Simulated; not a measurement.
# S4Cu2Cr2, r2SCAN +U: a self-consistent calculation at fixed positions

Program: an electronic-structure code (development build), plane waves with its own PAW datasets. The cell matches entry 1525528 of the Crystallography Open Database, at 1.034 times its volume per atom.

## Input

Lengths are in Å, energies in eV and positions fractional. Keys for the starting density, mixing and convergence are left out.

```yaml
crystal:
  lattice:
    - [1.7603982, -1.01635948, 12.5961395]
    - [-1.7603982, 1.01636959, 6.29806975]
    - [1.7603982, 3.04909866, 0.0]
  atoms:
    - { symbol: S, position: [0.235, 0.735, 0.5] }
    - { symbol: S, position: [0.735, 0.735, 0.0] }
    - { symbol: S, position: [0.2579, 0.2579, 0.0] }
    - { symbol: S, position: [0.7579, 0.2579, 0.5] }
    - { symbol: Cu, position: [0.3517, 0.8517, 0.5] }
    - { symbol: Cu, position: [0.8517, 0.8517, 0.0] }
    - { symbol: Cr, position: [0.0, 0.0, 0.0] }
    - { symbol: Cr, position: [0.5, 0.0, 0.5] }
kpoints:
  mp_grid: { grid: [3, 6, 5], shift: [0.0, 0.0, 0.0] }
magnetization:
  spin_polarized: true
scf:
  occupations: { method: fermi_dirac }
hamiltonian:
  pseudopotentials: { kind: paw }
  xc: r2scan
  hubbard:
    projectors: all-electron-ortho-atomic
    sites:
      - { species: Cr, l: d, u: 5.61, j: 0.89 }
      - { species: Cu, l: d, u: 2.31, j: 0.57 }
basis:
  ecutwfc: 500
```

## Result

- Free energy: -23652.1311 eV per cell, -2956.5164 eV per atom (its zero depends on the PAW datasets)
- Energy extrapolated to zero smearing: -23652.1294 eV per cell
- Valence electrons: 90
- k-points at the start of the run: 30
- Spin: collinear
- Total spin moment of the cell: about 6.0 μB

Electrons near each atom are the smooth valence density's integral over a sphere (radii in Å: S 1.32, Cu 1.40, Cr 1.40). The spheres may overlap, only waves up to 11 Å⁻¹ are summed, and the values aren't ionic charges. The spin moments are the program's own, from other spheres that don't overlap.

| Atom | Electrons | Spin moment, μB |
|---|---|---|
| S 1 | 5.54 | -0.14 |
| S 2 | 5.54 | -0.14 |
| S 3 | 5.53 | -0.10 |
| S 4 | 5.53 | -0.10 |
| Cu 5 | 18.58 | -0.05 |
| Cu 6 | 18.58 | -0.05 |
| Cr 7 | 13.25 | 2.97 |
| Cr 8 | 13.25 | 2.97 |

Long-wave Fourier components of the smooth valence density, as its integral over the cell times exp(-iG·r), in electrons:

| h k l | d, Å | Re | Im |
|---|---|---|---|
| 2 1 0 | 6.298 | -4.12 | 12.2 |
| 4 2 0 | 3.149 | 31.8 | -20.4 |
| 0 1 0 | 3.010 | 35.3 | 23.4 |
| 1 0 -1 | 3.010 | 35.3 | 23.4 |
| 1 0 1 | 3.010 | 35.3 | 23.4 |
| 1 1 1 | 2.902 | 0.04 | 27.1 |
| 1 1 -1 | 2.902 | 0.04 | 27.1 |
| 2 0 0 | 2.902 | 0.04 | 27.1 |
| 2 2 0 | 2.562 | 1.38 | -14.3 |
| 3 1 1 | 2.562 | 1.38 | -14.3 |
| 3 1 -1 | 2.562 | 1.38 | -14.3 |
| 3 2 1 | 2.373 | 12.0 | -26.0 |
| 3 2 -1 | 2.373 | 12.0 | -26.0 |
| 4 1 0 | 2.373 | 12.0 | -26.0 |

This state isn't known to be the ground state.
